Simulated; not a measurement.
# GdP, PBE: a self-consistent calculation at fixed positions

Program: an electronic-structure code (development build), plane waves with its own PAW datasets. The cell is a known structure type with other elements put in, then strained and with its atoms displaced. It was generated, and needn't be a real material.

## Input

Lengths are in Å, energies in eV and positions fractional. Keys for the starting density, mixing and convergence are left out.

```yaml
crystal:
  lattice:
    - [-0.07962, 2.745305, 2.89628]
    - [2.784563, -0.095221, 2.91188]
    - [2.743333, 2.719676, -0.053991]
  atoms:
    - { symbol: Gd, position: [0.913311, 0.065796, 0.011173] }
    - { symbol: P, position: [0.539244, 0.467305, 0.473386] }
kpoints:
  mp_grid: { grid: [5, 5, 6], shift: [0.0, 0.0, 0.5] }
magnetization:
  spin_polarized: false
scf:
  occupations: { method: fermi_dirac }
  lower_state_search: "off"
hamiltonian:
  pseudopotentials: { kind: paw }
  xc: pbe
basis:
  ecutwfc: 420
```

## Result

- Free energy: -10083.0708 eV per cell, -5041.5354 eV per atom (its zero depends on the PAW datasets)
- Energy extrapolated to zero smearing: -10082.6698 eV per cell
- Valence electrons: 23
- k-points at the start of the run: 75
- Spin: not polarised

Electrons near each atom are the smooth valence density's integral over a sphere (radii in Å: Gd 1.40, P 1.39). The spheres may overlap, only waves up to 11 Å⁻¹ are summed, and the values aren't ionic charges.

| Atom | Electrons |
|---|---|
| Gd 1 | 16.00 |
| P 2 | 4.72 |

Long-wave Fourier components of the smooth valence density, as its integral over the cell times exp(-iG·r), in electrons:

| h k l | d, Å | Re | Im |
|---|---|---|---|
| 0 1 0 | 3.335 | 8.23 | -5.12 |
| 1 0 0 | 3.311 | 7.53 | 6.51 |
| 0 0 1 | 3.265 | 9.07 | -1.17 |
| 1 1 1 | 3.185 | 8.95 | 0.40 |
| 1 1 0 | 2.930 | 12.0 | 1.27 |
| 0 1 1 | 2.802 | 10.1 | -3.95 |
| 1 0 1 | 2.777 | 10.2 | 4.30 |
| 0 1 -1 | 2.041 | 6.75 | -2.25 |
| 1 0 -1 | 2.039 | 5.84 | 3.75 |
| 1 -1 0 | 2.017 | 4.07 | 5.28 |
| 1 2 1 | 2.011 | 6.50 | -2.17 |
| 2 1 1 | 1.991 | 5.67 | 3.68 |
| 1 1 2 | 1.931 | 6.35 | 0.00 |
| 1 2 0 | 1.764 | 5.09 | -1.54 |

This state isn't known to be the ground state.
